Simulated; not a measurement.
# I6Tl2Fe2, a composed functional: a self-consistent calculation at fixed positions

Program: an electronic-structure code (development build), plane waves with its own PAW datasets. The cell is a slab in vacuum. It was generated, and needn't be a real material.

## Input

Lengths are in Å, energies in eV and positions fractional. Keys for the starting density, mixing and convergence are left out.

```yaml
crystal:
  lattice:
    - [7.656372, 0.0, 0.0]
    - [1.363128, -4.375229, 0.0]
    - [0.0, 0.0, 26.43359376]
  atoms:
    - { symbol: I, position: [0.151003, 0.931604, 0.32156051] }
    - { symbol: I, position: [0.846238, 0.079789, 0.55130672] }
    - { symbol: Tl, position: [0.51327, 0.256016, 0.32811605] }
    - { symbol: Tl, position: [0.492282, 0.741185, 0.54537775] }
    - { symbol: I, position: [0.707515, 0.620842, 0.40527885] }
    - { symbol: I, position: [0.283372, 0.344158, 0.6340499] }
    - { symbol: I, position: [0.3058, 0.326877, 0.46201023] }
    - { symbol: I, position: [0.739882, 0.608507, 0.67843949] }
    - { symbol: Fe, position: [0.013155, 0.985387, 0.43609952] }
    - { symbol: Fe, position: [0.024431, 0.943306, 0.65540741] }
kpoints:
  mp_grid: { grid: [3, 4, 1], shift: [0.0, 0.0, 0.0] }
magnetization:
  spin_polarized: false
scf:
  occupations: { method: fermi_dirac }
  lower_state_search: "off"
hamiltonian:
  pseudopotentials: { kind: paw }
  xc: { exchange: pbe, correlation: lda }
efield:
  axis: 3
  dipole_correction: true
  amplitude: -0.022
basis:
  ecutwfc: 420
```

## Result

- Free energy: -77538.8669 eV per cell, -7753.8867 eV per atom (its zero depends on the PAW datasets)
- Energy extrapolated to zero smearing: -77538.6244 eV per cell
- Valence electrons: 160
- k-points at the start of the run: 7
- Spin: not polarised

Electrons near each atom are the smooth valence density's integral over a sphere (radii in Å: I 1.40, Tl 1.40, Fe 1.40). The spheres may overlap, only waves up to 11 Å⁻¹ are summed, and the values aren't ionic charges.

| Atom | Electrons |
|---|---|
| I 1 | 15.06 |
| I 2 | 15.06 |
| Tl 3 | 11.13 |
| Tl 4 | 11.15 |
| I 5 | 15.08 |
| I 6 | 15.05 |
| I 7 | 15.07 |
| I 8 | 15.01 |
| Fe 9 | 14.74 |
| Fe 10 | 14.82 |

Long-wave Fourier components of the smooth valence density, as its integral over the cell times exp(-iG·r), in electrons:

| h k l | d, Å | Re | Im |
|---|---|---|---|
| 0 0 1 | 26.434 | -114 | 3.73 |
| 0 0 2 | 13.217 | 20.1 | -2.98 |
| 0 0 3 | 8.811 | 39.8 | -4.60 |
| 1 0 0 | 7.310 | 11.2 | -2.26 |
| 1 0 1 | 7.045 | -17.5 | 8.93 |
| 1 0 -1 | 7.045 | 3.77 | -6.90 |
| 0 0 4 | 6.608 | -30.2 | 15.9 |
| 1 0 2 | 6.397 | 2.77 | -4.84 |
| 1 0 -2 | 6.397 | -7.10 | 8.24 |
| 1 0 3 | 5.626 | 16.8 | -7.99 |
| 1 0 -3 | 5.626 | -0.23 | 2.00 |
| 0 0 5 | 5.287 | -10.3 | -22.1 |
| 1 0 4 | 4.902 | -13.5 | 17.6 |
| 1 0 -4 | 4.902 | -1.37 | -18.3 |

This state isn't known to be the ground state.
